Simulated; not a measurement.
# RuHg, PBE: a self-consistent calculation at fixed positions

Program: an electronic-structure code (development build), plane waves with its own PAW datasets. The cell is a known structure type with other elements put in, at an estimated volume. It was generated, and needn't be a real material.

## Input

Lengths are in Å, energies in eV and positions fractional. Keys for the starting density, mixing and convergence are left out.

```yaml
crystal:
  lattice:
    - [3.074311, 0.0, 0.0]
    - [0.0, 3.074311, 0.0]
    - [0.0, 0.0, 3.233949]
  atoms:
    - { symbol: Ru, position: [0.5, 0.5, 0.5] }
    - { symbol: Hg, position: [0.0, 0.0, 0.0] }
kpoints:
  mp_grid: { grid: [6, 6, 6], shift: [0.0, 0.0, 0.0] }
magnetization:
  spin_polarized: false
scf:
  occupations: { method: methfessel_paxton, width: 0.0207 }
  lower_state_search: "off"
hamiltonian:
  pseudopotentials: { kind: paw }
  xc: pbe
basis:
  ecutwfc: 420
```

## Result

- Free energy: -19690.4117 eV per cell, -9845.2058 eV per atom (its zero depends on the PAW datasets)
- Energy extrapolated to zero smearing: -19690.4116 eV per cell
- Valence electrons: 36
- k-points at the start of the run: 40
- Spin: not polarised

Electrons near each atom are the smooth valence density's integral over a sphere (radii in Å: Ru 1.40, Hg 1.40). The spheres may overlap, only waves up to 11 Å⁻¹ are summed, and the values aren't ionic charges.

| Atom | Electrons |
|---|---|
| Ru 1 | 15.21 |
| Hg 2 | 19.00 |

Long-wave Fourier components of the smooth valence density, as its integral over the cell times exp(-iG·r), in electrons:

| h k l | d, Å | Re | Im |
|---|---|---|---|
| 0 0 1 | 3.234 | 2.91 | 0.00 |
| 0 1 0 | 3.074 | 2.84 | 0.00 |
| 1 0 0 | 3.074 | 2.84 | 0.00 |
| 0 1 1 | 2.228 | 15.9 | 0.00 |
| 0 1 -1 | 2.228 | 15.9 | 0.00 |
| 1 0 1 | 2.228 | 15.9 | 0.00 |
| 1 0 -1 | 2.228 | 15.9 | 0.00 |
| 1 1 0 | 2.174 | 15.3 | 0.00 |
| 1 -1 0 | 2.174 | 15.3 | 0.00 |
| 1 1 1 | 1.804 | 1.67 | 0.00 |
| 1 1 -1 | 1.804 | 1.67 | 0.00 |
| 1 -1 1 | 1.804 | 1.67 | 0.00 |
| 1 -1 -1 | 1.804 | 1.67 | 0.00 |
| 0 0 2 | 1.617 | 8.95 | 0.00 |

This state isn't known to be the ground state.
